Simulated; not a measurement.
# OsAu, r2SCAN +U: a self-consistent calculation at fixed positions

Program: an electronic-structure code (development build), plane waves with its own PAW datasets. The cell is a known structure type with other elements put in, then strained and with its atoms displaced. It was generated, and needn't be a real material.

## Input

Lengths are in Å, energies in eV and positions fractional. Keys for the starting density, mixing and convergence are left out.

```yaml
crystal:
  lattice:
    - [3.265807, -0.003011, 0.01058]
    - [-0.003011, 3.381628, 0.041196]
    - [0.01058, 0.041196, 3.222568]
  atoms:
    - { symbol: Os, position: [0.505656, 0.49935, 0.509636] }
    - { symbol: Au, position: [0.034326, 0.023496, 0.073364] }
kpoints:
  mp_grid: { grid: [6, 5, 6], shift: [0.0, 0.0, 0.5] }
magnetization:
  spin_polarized: false
scf:
  occupations: { method: fermi_dirac }
  lower_state_search: "off"
hamiltonian:
  pseudopotentials: { kind: paw }
  xc: r2scan
  hubbard:
    projectors: all-electron-ortho-atomic
    sites: [{ species: Os, l: d, u_eff: 2.54 }]
basis:
  ecutwfc: 500
```

## Result

- Free energy: -24556.0063 eV per cell, -12278.0032 eV per atom (its zero depends on the PAW datasets)
- Energy extrapolated to zero smearing: -24555.9701 eV per cell
- Valence electrons: 35
- k-points at the start of the run: 90
- Spin: not polarised

Electrons near each atom are the smooth valence density's integral over a sphere (radii in Å: Os 1.40, Au 1.40). The spheres may overlap, only waves up to 11 Å⁻¹ are summed, and the values aren't ionic charges.

| Atom | Electrons |
|---|---|
| Os 1 | 14.54 |
| Au 2 | 17.92 |

Eigenvalues of the Hubbard occupation matrices (for one spin):

- Os 1 5d: 0.63 0.67 0.72 0.73 0.83

Long-wave Fourier components of the smooth valence density, as its integral over the cell times exp(-iG·r), in electrons:

| h k l | d, Å | Re | Im |
|---|---|---|---|
| 0 1 0 | 3.381 | 2.58 | -1.94 |
| 1 0 0 | 3.266 | 2.41 | -2.35 |
| 0 0 1 | 3.222 | 1.41 | -4.96 |
| 0 1 1 | 2.362 | 14.1 | -5.53 |
| 1 -1 0 | 2.351 | 15.6 | -0.87 |
| 1 1 0 | 2.347 | 15.0 | -3.39 |
| 0 1 -1 | 2.304 | 14.7 | 3.11 |
| 1 0 1 | 2.301 | 13.2 | -6.07 |
| 1 0 -1 | 2.286 | 14.8 | 2.25 |
| 1 1 1 | 1.917 | -0.25 | -4.37 |
| 1 -1 -1 | 1.911 | 1.32 | 2.39 |
| 1 -1 1 | 1.888 | 0.94 | -2.75 |
| 1 1 -1 | 1.877 | 1.74 | 0.48 |
| 0 2 0 | 1.690 | 8.55 | -1.45 |

This state isn't known to be the ground state.
